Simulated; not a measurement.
# C2NOH4F, PBE: a self-consistent calculation at fixed positions

Program: an electronic-structure code (development build), plane waves with its own PAW datasets. The system is an isolated atom, molecule or cluster in a periodic box.

## Input

Lengths are in Å, energies in eV and positions fractional. Keys for the starting density, mixing and convergence are left out.

```yaml
crystal:
  lattice:
    - [10.943441, 0.0, 0.0]
    - [0.0, 9.609987, 0.0]
    - [0.0, 0.0, 10.051931]
  atoms:
    - { symbol: C, position: [0.535578539, 0.567646801, 0.4078768] }
    - { symbol: C, position: [0.562085525, 0.509189764, 0.527217077] }
    - { symbol: "N", position: [0.462764386, 0.437387003, 0.59800923] }
    - { symbol: O, position: [0.379955226, 0.531331004, 0.639455721] }
    - { symbol: H, position: [0.610557141, 0.622875019, 0.360544279] }
    - { symbol: H, position: [0.448596446, 0.555554079, 0.363874198] }
    - { symbol: F, position: [0.668827559, 0.52791508, 0.580836511] }
    - { symbol: H, position: [0.422968407, 0.377124981, 0.530620989] }
    - { symbol: H, position: [0.331172441, 0.55991473, 0.567587087] }
kpoints:
  mp_grid: { grid: [1, 1, 1], shift: [0.0, 0.0, 0.0] }
magnetization:
  spin_polarized: false
scf:
  occupations: { method: fermi_dirac }
  lower_state_search: "off"
hamiltonian:
  pseudopotentials: { kind: paw }
  xc: pbe
basis:
  ecutwfc: 420
```

## Result

- Free energy: -2321.4779 eV per cell, -257.9420 eV per atom (its zero depends on the PAW datasets)
- Energy extrapolated to zero smearing: -2321.4779 eV per cell
- Valence electrons: 30
- k-points at the start of the run: 1
- Spin: not polarised

Electrons near each atom are the smooth valence density's integral over a sphere (radii in Å: C 1.06, N 1.02, O 0.95, H 0.66, F 0.96). The spheres may overlap, only waves up to 11 Å⁻¹ are summed, and the values aren't ionic charges.

| Atom | Electrons |
|---|---|
| C 1 | 4.61 |
| C 2 | 5.17 |
| N 3 | 5.68 |
| O 4 | 6.07 |
| H 5 | 0.87 |
| H 6 | 0.91 |
| F 7 | 6.88 |
| H 8 | 1.03 |
| H 9 | 1.14 |

Long-wave Fourier components of the smooth valence density, as its integral over the cell times exp(-iG·r), in electrons:

| h k l | d, Å | Re | Im |
|---|---|---|---|
| 1 0 0 | 10.943 | -22.6 | 2.30 |
| 0 0 1 | 10.052 | -23.4 | 8.49 |
| 0 1 0 | 9.610 | -27.2 | 2.93 |
| 1 0 1 | 7.403 | 19.3 | -8.25 |
| 1 0 -1 | 7.403 | 15.9 | 2.32 |
| 1 1 0 | 7.221 | 18.9 | -3.93 |
| 1 -1 0 | 7.221 | 21.7 | -0.52 |
| 0 1 1 | 6.946 | 22.3 | -10.2 |
| 0 1 -1 | 6.946 | 20.1 | 6.12 |
| 1 1 1 | 5.865 | -17.4 | 9.39 |
| 1 1 -1 | 5.865 | -11.7 | -1.35 |
| 1 -1 1 | 5.865 | -17.0 | 6.56 |
| 1 -1 -1 | 5.865 | -17.2 | -3.05 |
| 2 0 0 | 5.472 | 7.35 | -0.81 |

This state isn't known to be the ground state.
